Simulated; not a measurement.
# ZrH2NiC2B2, PBE: a self-consistent calculation at fixed positions

Program: an electronic-structure code (development build), plane waves with its own PAW datasets. The cell is a stack of two films. It was generated, and needn't be a real material.

## Input

Lengths are in Å, energies in eV and positions fractional. Keys for the starting density, mixing and convergence are left out.

```yaml
crystal:
  lattice:
    - [3.811817, 0.023414, 0.011298]
    - [-0.694136, 2.977946, -0.008956]
    - [0.019836, -0.014769, 6.365594]
  atoms:
    - { symbol: Zr, position: [0.689134, 0.980676, 0.264815] }
    - { symbol: H, position: [0.589177, 0.396083, 0.077772] }
    - { symbol: H, position: [0.005336, 0.942332, 0.110375] }
    - { symbol: Ni, position: [0.430932, 0.732147, 0.678513] }
    - { symbol: C, position: [0.044695, 0.126307, 0.53488] }
    - { symbol: C, position: [0.862597, 0.55519, 0.850486] }
    - { symbol: B, position: [0.638, 0.285582, 0.521743] }
    - { symbol: B, position: [0.28307, 0.21131, 0.826953] }
kpoints:
  mp_grid: { grid: [5, 6, 3], shift: [0.5, 0.5, 0.0] }
magnetization:
  spin_polarized: false
scf:
  occupations: { method: methfessel_paxton, width: 0.0103 }
  lower_state_search: "off"
hamiltonian:
  pseudopotentials: { kind: paw }
  xc: pbe
basis:
  ecutwfc: 420
```

## Result

- Free energy: -10856.7913 eV per cell, -1357.0989 eV per atom (its zero depends on the PAW datasets)
- Energy extrapolated to zero smearing: -10856.7913 eV per cell
- Valence electrons: 46
- k-points at the start of the run: 45
- Spin: not polarised

Electrons near each atom are the smooth valence density's integral over a sphere (radii in Å: Zr 1.40, H 0.66, Ni 1.38, C 1.06, B 1.15). The spheres may overlap, only waves up to 11 Å⁻¹ are summed, and the values aren't ionic charges.

| Atom | Electrons |
|---|---|
| Zr 1 | 10.80 |
| H 2 | 0.70 |
| H 3 | 0.76 |
| Ni 4 | 18.70 |
| C 5 | 3.63 |
| C 6 | 3.30 |
| B 7 | 3.43 |
| B 8 | 2.85 |

Long-wave Fourier components of the smooth valence density, as its integral over the cell times exp(-iG·r), in electrons:

| h k l | d, Å | Re | Im |
|---|---|---|---|
| 0 0 1 | 6.365 | -9.44 | 10.2 |
| 1 0 0 | 3.718 | -13.1 | 2.06 |
| 1 0 1 | 3.217 | 16.5 | -5.71 |
| 1 0 -1 | 3.203 | -5.93 | 10.1 |
| 0 0 2 | 3.183 | -12.2 | -8.85 |
| 0 1 0 | 2.982 | 4.06 | 10.6 |
| 0 1 -1 | 2.705 | 8.20 | 4.35 |
| 0 1 1 | 2.696 | -12.1 | -10.9 |
| 1 -1 0 | 2.627 | -3.18 | 13.9 |
| 1 -1 1 | 2.435 | -3.57 | -9.59 |
| 1 0 2 | 2.424 | 3.93 | 8.01 |
| 1 -1 -1 | 2.422 | 6.53 | -4.75 |
| 1 0 -2 | 2.412 | 14.1 | -8.71 |
| 0 1 -2 | 2.181 | -10.1 | -8.94 |

This state isn't known to be the ground state.
